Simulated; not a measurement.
# H2Hf, PBE: a self-consistent calculation at fixed positions

Program: an electronic-structure code (development build), plane waves with its own PAW datasets. The cell matches entry 2310961 of the Crystallography Open Database, at 1.021 times its volume per atom.

## Input

Lengths are in Å, energies in eV and positions fractional. Keys for the starting density, mixing and convergence are left out.

```yaml
crystal:
  lattice:
    - [-1.751248, 1.751248, 2.195857]
    - [1.751248, -1.751248, 2.195857]
    - [1.751248, 1.751248, -2.195857]
  atoms:
    - { symbol: H, position: [0.75, 0.25, 0.5] }
    - { symbol: H, position: [0.25, 0.75, 0.5] }
    - { symbol: Hf, position: [0.0, 0.0, 0.0] }
kpoints:
  mp_grid: { grid: [7, 7, 7], shift: [0.5, 0.5, 0.5] }
magnetization:
  spin_polarized: false
scf:
  occupations: { method: fermi_dirac, width: 0.0793 }
  lower_state_search: "off"
hamiltonian:
  pseudopotentials: { kind: paw }
  xc: pbe
basis:
  ecutwfc: 420
```

## Result

- Free energy: -15754.5219 eV per cell, -5251.5073 eV per atom (its zero depends on the PAW datasets)
- Energy extrapolated to zero smearing: -15754.5164 eV per cell
- Valence electrons: 28
- k-points at the start of the run: 40
- Spin: not polarised

Electrons near each atom are the smooth valence density's integral over a sphere (radii in Å: H 0.66, Hf 1.40). The spheres may overlap, only waves up to 11 Å⁻¹ are summed, and the values aren't ionic charges.

| Atom | Electrons |
|---|---|
| H 1 | 0.73 |
| H 2 | 0.73 |
| Hf 3 | 24.09 |

Long-wave Fourier components of the smooth valence density, as its integral over the cell times exp(-iG·r), in electrons:

| h k l | d, Å | Re | Im |
|---|---|---|---|
| 0 1 0 | 2.738 | 16.2 | 0.00 |
| 0 1 -1 | 2.738 | 16.2 | 0.00 |
| 1 0 0 | 2.738 | 16.2 | 0.00 |
| 1 0 -1 | 2.738 | 16.2 | 0.00 |
| 0 0 1 | 2.477 | 13.9 | 0.00 |
| 1 -1 0 | 2.477 | 13.9 | 0.00 |
| 1 1 -1 | 2.196 | 12.4 | 0.00 |
| 1 -1 1 | 1.751 | 10.9 | 0.00 |
| 1 -1 -1 | 1.751 | 10.9 | 0.00 |
| 1 1 0 | 1.643 | 9.93 | 0.00 |
| 1 1 -2 | 1.643 | 9.93 | 0.00 |
| 2 0 -1 | 1.643 | 9.93 | 0.00 |
| 0 2 -1 | 1.643 | 9.93 | 0.00 |
| 0 1 -2 | 1.475 | 7.57 | 0.00 |

This state isn't known to be the ground state.
